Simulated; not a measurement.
# Sr2PrZn3, r2SCAN +U: a self-consistent calculation at fixed positions

Program: an electronic-structure code (development build), plane waves with its own PAW datasets. The cell is a crystal's, with a point defect. It was generated, and needn't be a real material.

## Input

Lengths are in Å, energies in eV and positions fractional. Keys for the starting density, mixing and convergence are left out.

```yaml
crystal:
  lattice:
    - [-2.507747, 3.982544, 4.228279]
    - [4.970887, 0.010383, -0.037611]
    - [2.524683, 3.913801, -4.149406]
  atoms:
    - { symbol: Sr, position: [0.296718, 0.051344, 0.200839] }
    - { symbol: Sr, position: [0.708325, 0.951023, 0.809895] }
    - { symbol: Pr, position: [0.277525, 0.322476, 0.611086] }
    - { symbol: Zn, position: [0.887895, 0.332628, 0.215312] }
    - { symbol: Zn, position: [0.735178, 0.669516, 0.394419] }
    - { symbol: Zn, position: [0.124063, 0.681213, 0.772979] }
kpoints:
  mp_grid: { grid: [3, 4, 3], shift: [0.5, 0.5, 0.5] }
magnetization:
  spin_polarized: false
scf:
  occupations: { method: fermi_dirac, width: 0.0106 }
hamiltonian:
  pseudopotentials: { kind: paw }
  xc: r2scan
  hubbard:
    projectors: all-electron-ortho-atomic
    sites: [{ species: Pr, l: f, u_eff: 7.48 }]
basis:
  ecutwfc: 500
```

## Result

- Free energy: -24033.2899 eV per cell, -4005.5483 eV per atom (its zero depends on the PAW datasets)
- Energy extrapolated to zero smearing: -24033.2878 eV per cell
- Valence electrons: 69
- k-points at the start of the run: 18
- Spin: not polarised

Electrons near each atom are the smooth valence density's integral over a sphere (radii in Å: Sr 1.40, Pr 1.40, Zn 1.40). The spheres may overlap, only waves up to 11 Å⁻¹ are summed, and the values aren't ionic charges.

| Atom | Electrons |
|---|---|
| Sr 1 | 8.07 |
| Sr 2 | 8.04 |
| Pr 3 | 10.53 |
| Zn 4 | 11.08 |
| Zn 5 | 11.11 |
| Zn 6 | 11.28 |

Eigenvalues of the Hubbard occupation matrices (for one spin):

- Pr 3 4f: 0.00 0.00 0.00 0.00 0.00 0.01 0.99

Long-wave Fourier components of the smooth valence density, as its integral over the cell times exp(-iG·r), in electrons:

| h k l | d, Å | Re | Im |
|---|---|---|---|
| 1 0 0 | 5.790 | 8.97 | 0.32 |
| 0 0 1 | 5.678 | -7.08 | -0.24 |
| 1 -1 -1 | 4.298 | -7.19 | 2.61 |
| 0 1 0 | 4.242 | -5.33 | 1.74 |
| 0 1 1 | 4.215 | -2.11 | -0.45 |
| 1 -1 0 | 4.198 | -1.31 | -1.83 |
| 1 0 -1 | 4.169 | -9.52 | -0.43 |
| 1 0 1 | 3.948 | 16.0 | -1.48 |
| 2 -1 -1 | 2.993 | -12.4 | -1.28 |
| 1 -1 -2 | 2.967 | 16.1 | -3.42 |
| 1 1 0 | 2.961 | -11.8 | -1.90 |
| 0 1 -1 | 2.925 | 16.1 | -4.04 |
| 2 -1 0 | 2.916 | -20.8 | 3.41 |
| 1 1 1 | 2.910 | -19.7 | 3.99 |

This state isn't known to be the ground state.
